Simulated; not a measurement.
# Ta2PbGeS4, r2SCAN: a self-consistent calculation at fixed positions

Program: an electronic-structure code (development build), plane waves with its own PAW datasets. The cell is a known structure type with other elements put in, at an estimated volume. It was generated, and needn't be a real material.

## Input

Lengths are in Å, energies in eV and positions fractional. Keys for the starting density, mixing and convergence are left out.

```yaml
crystal:
  lattice:
    - [-3.313457, 3.313457, 3.965452]
    - [3.313457, -3.313457, 3.965452]
    - [3.313457, 3.313457, -3.965452]
  atoms:
    - { symbol: Ta, position: [0.75, 0.25, 0.5] }
    - { symbol: Ta, position: [0.25, 0.75, 0.5] }
    - { symbol: Pb, position: [0.5, 0.5, 0.0] }
    - { symbol: Ge, position: [0.0, 0.0, 0.0] }
    - { symbol: S, position: [0.34781, 0.34781, 0.38182] }
    - { symbol: S, position: [0.65219, 0.03401, 0.0] }
    - { symbol: S, position: [0.96599, 0.96599, 0.61818] }
    - { symbol: S, position: [0.03401, 0.65219, 0.0] }
kpoints:
  mp_grid: { grid: [4, 4, 4], shift: [0.5, 0.5, 0.5] }
magnetization:
  spin_polarized: false
scf:
  occupations: { method: fermi_dirac }
  lower_state_search: "off"
hamiltonian:
  pseudopotentials: { kind: paw }
  xc: r2scan
basis:
  ecutwfc: 500
```

## Result

- Free energy: -39734.9036 eV per cell, -4966.8629 eV per atom (its zero depends on the PAW datasets)
- Energy extrapolated to zero smearing: -39734.7980 eV per cell
- Valence electrons: 78
- k-points at the start of the run: 11
- Spin: not polarised

Electrons near each atom are the smooth valence density's integral over a sphere (radii in Å: Ta 1.40, Pb 1.40, Ge 1.40, S 1.32). The spheres may overlap, only waves up to 11 Å⁻¹ are summed, and the values aren't ionic charges.

| Atom | Electrons |
|---|---|
| Ta 1 | 11.03 |
| Ta 2 | 11.03 |
| Pb 3 | 11.82 |
| Ge 4 | 13.63 |
| S 5 | 5.54 |
| S 6 | 5.54 |
| S 7 | 5.54 |
| S 8 | 5.54 |

Long-wave Fourier components of the smooth valence density, as its integral over the cell times exp(-iG·r), in electrons:

| h k l | d, Å | Re | Im |
|---|---|---|---|
| 0 1 0 | 5.085 | 4.66 | 0.00 |
| 0 1 -1 | 5.085 | 4.66 | 0.00 |
| 1 0 0 | 5.085 | 4.66 | 0.00 |
| 1 0 -1 | 5.085 | 4.66 | 0.00 |
| 0 0 1 | 4.686 | 5.19 | 0.00 |
| 1 -1 0 | 4.686 | 5.19 | 0.00 |
| 1 1 -1 | 3.966 | -2.35 | 0.00 |
| 1 -1 1 | 3.313 | 23.9 | 0.00 |
| 1 -1 -1 | 3.313 | 23.9 | 0.00 |
| 0 2 -1 | 3.027 | 29.7 | -8.55 |
| 1 1 0 | 3.027 | 29.7 | 8.55 |
| 1 1 -2 | 3.027 | 29.7 | 8.55 |
| 2 0 -1 | 3.027 | 29.7 | -8.55 |
| 0 1 1 | 2.776 | 1.04 | 4.79 |

This state isn't known to be the ground state.
